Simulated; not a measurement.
# SiF4, PBE: a self-consistent calculation at fixed positions

Program: an electronic-structure code (development build), plane waves with its own PAW datasets. The cell is strained, with displaced atoms. It was generated, and needn't be a real material.

## Input

Lengths are in Å, energies in eV and positions fractional. Keys for the starting density, mixing and convergence are left out.

```yaml
crystal:
  lattice:
    - [-2.715543, 2.70034, 2.718138]
    - [2.726912, -2.693842, 2.72301]
    - [2.731486, 2.709785, -2.711641]
  atoms:
    - { symbol: Si, position: [0.011767, 0.009129, 0.995547] }
    - { symbol: F, position: [0.339584, 0.324777, 0.33901] }
    - { symbol: F, position: [0.660523, 0.998396, 0.008059] }
    - { symbol: F, position: [0.991768, 0.00816, 0.659439] }
    - { symbol: F, position: [0.003471, 0.652919, 0.975921] }
kpoints:
  mp_grid: { grid: [5, 5, 5], shift: [0.5, 0.5, 0.5] }
magnetization:
  spin_polarized: false
scf:
  occupations: { method: fermi_dirac, width: 0.057 }
  lower_state_search: "off"
hamiltonian:
  pseudopotentials: { kind: paw }
  xc: pbe
basis:
  ecutwfc: 420
```

## Result

- Free energy: -3873.7238 eV per cell, -774.7448 eV per atom (its zero depends on the PAW datasets)
- Energy extrapolated to zero smearing: -3873.7238 eV per cell
- Valence electrons: 32
- k-points at the start of the run: 63
- Spin: not polarised

Electrons near each atom are the smooth valence density's integral over a sphere (radii in Å: Si 1.40, F 0.96). The spheres may overlap, only waves up to 11 Å⁻¹ are summed, and the values aren't ionic charges.

| Atom | Electrons |
|---|---|
| Si 1 | 7.91 |
| F 2 | 6.81 |
| F 3 | 6.75 |
| F 4 | 6.81 |
| F 5 | 6.77 |

Long-wave Fourier components of the smooth valence density, as its integral over the cell times exp(-iG·r), in electrons:

| h k l | d, Å | Re | Im |
|---|---|---|---|
| 0 1 0 | 3.861 | 7.33 | -0.75 |
| 0 0 1 | 3.854 | 7.00 | 0.62 |
| 1 0 -1 | 3.845 | 6.95 | -1.50 |
| 1 0 0 | 3.841 | 7.05 | 0.10 |
| 0 1 -1 | 3.832 | 7.29 | 1.31 |
| 1 -1 0 | 3.831 | 6.68 | 0.30 |
| 1 -1 -1 | 2.729 | -10.5 | 0.56 |
| 1 1 -1 | 2.721 | -9.60 | -0.17 |
| 1 -1 1 | 2.705 | -10.5 | -0.11 |
| 0 1 1 | 2.232 | -2.88 | 10.8 |
| 1 1 0 | 2.227 | -2.43 | 11.3 |
| 1 0 -2 | 2.224 | -2.69 | 9.82 |
| 1 -2 0 | 2.222 | -0.70 | 12.9 |
| 1 0 1 | 2.222 | -2.04 | 12.1 |

This state isn't known to be the ground state.
